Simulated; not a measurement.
# ZnNa4P2, r2SCAN: a self-consistent calculation at fixed positions

Program: an electronic-structure code (development build), plane waves with its own PAW datasets. The cell is a known structure type with other elements put in, then strained and with its atoms displaced. It was generated, and needn't be a real material.

## Input

Lengths are in Å, energies in eV and positions fractional. Keys for the starting density, mixing and convergence are left out.

```yaml
crystal:
  lattice:
    - [2.797001, 4.84128, -0.0099]
    - [-2.7961, 4.84076, 0.015346]
    - [-2.836373, 1.618388, 8.908711]
  atoms:
    - { symbol: Zn, position: [0.014836, 0.96731, 0.991976] }
    - { symbol: Na, position: [0.374516, 0.256849, 0.142947] }
    - { symbol: Na, position: [0.567171, 0.816015, 0.821187] }
    - { symbol: P, position: [0.124669, 0.834213, 0.216988] }
    - { symbol: P, position: [0.85149, 0.204894, 0.731004] }
    - { symbol: Na, position: [0.203287, 0.6156, 0.61956] }
    - { symbol: Na, position: [0.813565, 0.41782, 0.365383] }
kpoints:
  mp_grid: { grid: [4, 4, 2], shift: [0.5, 0.5, 0.0] }
magnetization:
  spin_polarized: false
scf:
  occupations: { method: fermi_dirac }
  lower_state_search: "off"
hamiltonian:
  pseudopotentials: { kind: paw }
  xc: r2scan
basis:
  ecutwfc: 500
```

## Result

- Free energy: -10800.3755 eV per cell, -1542.9108 eV per atom (its zero depends on the PAW datasets)
- Energy extrapolated to zero smearing: -10800.3743 eV per cell
- Valence electrons: 58
- k-points at the start of the run: 16
- Spin: not polarised

Electrons near each atom are the smooth valence density's integral over a sphere (radii in Å: Zn 1.40, Na 1.40, P 1.39). The spheres may overlap, only waves up to 11 Å⁻¹ are summed, and the values aren't ionic charges.

| Atom | Electrons |
|---|---|
| Zn 1 | 11.56 |
| Na 2 | 8.15 |
| Na 3 | 8.13 |
| P 4 | 4.54 |
| P 5 | 4.25 |
| Na 6 | 8.13 |
| Na 7 | 8.11 |

Long-wave Fourier components of the smooth valence density, as its integral over the cell times exp(-iG·r), in electrons:

| h k l | d, Å | Re | Im |
|---|---|---|---|
| 0 0 1 | 8.895 | 8.93 | 1.14 |
| 0 1 1 | 4.772 | 7.74 | 4.06 |
| 1 1 0 | 4.762 | 10.2 | 0.68 |
| 1 0 0 | 4.760 | 7.63 | -3.16 |
| 1 0 -1 | 4.563 | 2.35 | -0.51 |
| 1 1 1 | 4.552 | 2.33 | 3.54 |
| 0 1 0 | 4.540 | 3.01 | 2.37 |
| 0 0 2 | 4.447 | -3.49 | -2.79 |
| 0 1 2 | 3.935 | 2.05 | 2.39 |
| 1 1 -1 | 3.916 | 1.18 | 1.65 |
| 1 0 1 | 3.906 | -1.02 | -5.34 |
| 1 0 -2 | 3.600 | 31.5 | -3.45 |
| 1 1 2 | 3.588 | 31.1 | 2.13 |
| 0 1 -1 | 3.571 | 30.8 | -3.81 |

This state isn't known to be the ground state.
